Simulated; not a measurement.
# Rh4S8Cd2, revPBE: a self-consistent calculation at fixed positions

Program: an electronic-structure code (development build), plane waves with its own PAW datasets. The cell is a known structure type with other elements put in, at an estimated volume. It was generated, and needn't be a real material.

## Input

Lengths are in Å, energies in eV and positions fractional. Keys for the starting density, mixing and convergence are left out.

```yaml
crystal:
  lattice:
    - [0.0, 5.063578, 5.063578]
    - [5.063578, 0.0, 5.063578]
    - [5.063578, 5.063578, 0.0]
  atoms:
    - { symbol: Rh, position: [0.625, 0.625, 0.625] }
    - { symbol: Rh, position: [0.125, 0.625, 0.625] }
    - { symbol: Rh, position: [0.625, 0.625, 0.125] }
    - { symbol: Rh, position: [0.625, 0.125, 0.625] }
    - { symbol: S, position: [0.3893, 0.3893, 0.3893] }
    - { symbol: S, position: [0.4179, 0.8607, 0.8607] }
    - { symbol: S, position: [0.3893, 0.3893, 0.8321] }
    - { symbol: S, position: [0.8607, 0.4179, 0.8607] }
    - { symbol: S, position: [0.8321, 0.3893, 0.3893] }
    - { symbol: S, position: [0.8607, 0.8607, 0.8607] }
    - { symbol: S, position: [0.3893, 0.8321, 0.3893] }
    - { symbol: S, position: [0.8607, 0.8607, 0.4179] }
    - { symbol: Cd, position: [0.0, 0.0, 0.0] }
    - { symbol: Cd, position: [0.25, 0.25, 0.25] }
kpoints:
  mp_grid: { grid: [3, 3, 3], shift: [0.0, 0.0, 0.0] }
magnetization:
  spin_polarized: false
scf:
  occupations: { method: fermi_dirac }
  lower_state_search: "off"
hamiltonian:
  pseudopotentials: { kind: paw }
  xc: revpbe
basis:
  ecutwfc: 420
```

## Result

- Free energy: -49396.6907 eV per cell, -3528.3351 eV per atom (its zero depends on the PAW datasets)
- Energy extrapolated to zero smearing: -49396.6872 eV per cell
- Valence electrons: 156
- k-points at the start of the run: 4
- Spin: not polarised

Electrons near each atom are the smooth valence density's integral over a sphere (radii in Å: Rh 1.40, S 1.32, Cd 1.40). The spheres may overlap, only waves up to 11 Å⁻¹ are summed, and the values aren't ionic charges.

| Atom | Electrons |
|---|---|
| Rh 1 | 16.47 |
| Rh 2 | 16.47 |
| Rh 3 | 16.47 |
| Rh 4 | 16.47 |
| S 5 | 5.49 |
| S 6 | 5.49 |
| S 7 | 5.49 |
| S 8 | 5.49 |
| S 9 | 5.49 |
| S 10 | 5.49 |
| S 11 | 5.49 |
| S 12 | 5.49 |
| Cd 13 | 18.93 |
| Cd 14 | 18.93 |

Long-wave Fourier components of the smooth valence density, as its integral over the cell times exp(-iG·r), in electrons:

| h k l | d, Å | Re | Im |
|---|---|---|---|
| 0 1 0 | 5.847 | -6.99 | 6.99 |
| 1 0 0 | 5.847 | -6.99 | 6.99 |
| 1 1 1 | 5.847 | -6.99 | -6.99 |
| 0 0 1 | 5.847 | -6.99 | 6.99 |
| 1 -1 0 | 3.580 | 30.6 | 0.00 |
| 0 1 -1 | 3.580 | 30.6 | 0.00 |
| 1 0 -1 | 3.580 | 30.6 | 0.00 |
| 1 1 2 | 3.580 | 30.6 | 0.00 |
| 1 2 1 | 3.580 | 30.6 | 0.00 |
| 2 1 1 | 3.580 | 30.6 | 0.00 |
| 0 2 1 | 3.054 | 28.3 | 28.3 |
| 1 -1 1 | 3.054 | 28.3 | -28.3 |
| 1 -1 -1 | 3.054 | 28.3 | 28.3 |
| 2 0 1 | 3.054 | 28.3 | 28.3 |

This state isn't known to be the ground state.
